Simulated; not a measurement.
# Ge2Se6Li4, PBE: a self-consistent calculation at fixed positions

Program: an electronic-structure code (development build), plane waves with its own PAW datasets. The cell is a known structure type with other elements put in, then strained and with its atoms displaced. It was generated, and needn't be a real material.

## Input

Lengths are in Å, energies in eV and positions fractional. Keys for the starting density, mixing and convergence are left out.

```yaml
crystal:
  lattice:
    - [0.01359, 6.958654, 0.070774]
    - [5.941793, -3.467532, -0.002623]
    - [3.762483, -0.057835, -6.317981]
  atoms:
    - { symbol: Ge, position: [0.162689, 0.484253, 0.839629] }
    - { symbol: Ge, position: [0.330659, 0.49745, 0.349681] }
    - { symbol: Se, position: [0.159706, 0.193654, 0.725369] }
    - { symbol: Se, position: [0.030648, 0.197268, 0.243755] }
    - { symbol: Se, position: [0.535699, 0.887321, 0.718386] }
    - { symbol: Se, position: [0.326952, 0.865447, 0.215675] }
    - { symbol: Se, position: [0.870524, 0.529574, 0.756002] }
    - { symbol: Se, position: [0.655877, 0.526683, 0.248539] }
    - { symbol: Li, position: [0.508444, 0.123243, 0.849612] }
    - { symbol: Li, position: [0.635121, 0.132922, 0.342948] }
    - { symbol: Li, position: [0.772102, 0.730559, 0.902513] }
    - { symbol: Li, position: [0.949181, 0.747026, 0.388486] }
kpoints:
  mp_grid: { grid: [3, 4, 3], shift: [0.0, 0.0, 0.0] }
magnetization:
  spin_polarized: false
scf:
  occupations: { method: fermi_dirac }
  lower_state_search: "off"
hamiltonian:
  pseudopotentials: { kind: paw }
  xc: pbe
basis:
  ecutwfc: 420
```

## Result

- Free energy: -42231.8460 eV per cell, -3519.3205 eV per atom (its zero depends on the PAW datasets)
- Energy extrapolated to zero smearing: -42231.8458 eV per cell
- Valence electrons: 136
- k-points at the start of the run: 19
- Spin: not polarised

Electrons near each atom are the smooth valence density's integral over a sphere (radii in Å: Ge 1.40, Se 1.40, Li 1.40). The spheres may overlap, only waves up to 11 Å⁻¹ are summed, and the values aren't ionic charges.

| Atom | Electrons |
|---|---|
| Ge 1 | 13.00 |
| Ge 2 | 13.13 |
| Se 3 | 15.02 |
| Se 4 | 15.02 |
| Se 5 | 15.08 |
| Se 6 | 15.12 |
| Se 7 | 15.20 |
| Se 8 | 15.23 |
| Li 9 | 3.05 |
| Li 10 | 2.96 |
| Li 11 | 3.16 |
| Li 12 | 3.06 |

Long-wave Fourier components of the smooth valence density, as its integral over the cell times exp(-iG·r), in electrons:

| h k l | d, Å | Re | Im |
|---|---|---|---|
| 0 0 1 | 6.338 | -1.17 | 0.05 |
| 1 0 0 | 5.795 | 1.86 | -17.9 |
| 1 -1 0 | 5.721 | 0.23 | 18.0 |
| 0 1 1 | 5.614 | 0.92 | 2.90 |
| 0 1 0 | 5.127 | -19.0 | -1.69 |
| 1 -1 -1 | 5.069 | -3.82 | 9.97 |
| 1 0 1 | 5.000 | 1.57 | 12.1 |
| 1 0 -1 | 3.797 | 8.76 | -10.8 |
| 1 -1 1 | 3.727 | -10.6 | -15.0 |
| 0 1 2 | 3.646 | 9.15 | -21.2 |
| 2 -1 0 | 3.479 | 45.0 | 1.03 |
| 1 1 1 | 3.448 | -13.9 | -52.1 |
| 1 -2 -1 | 3.439 | 13.1 | -46.1 |
| 0 1 -1 | 3.259 | -2.04 | 0.39 |

This state isn't known to be the ground state.
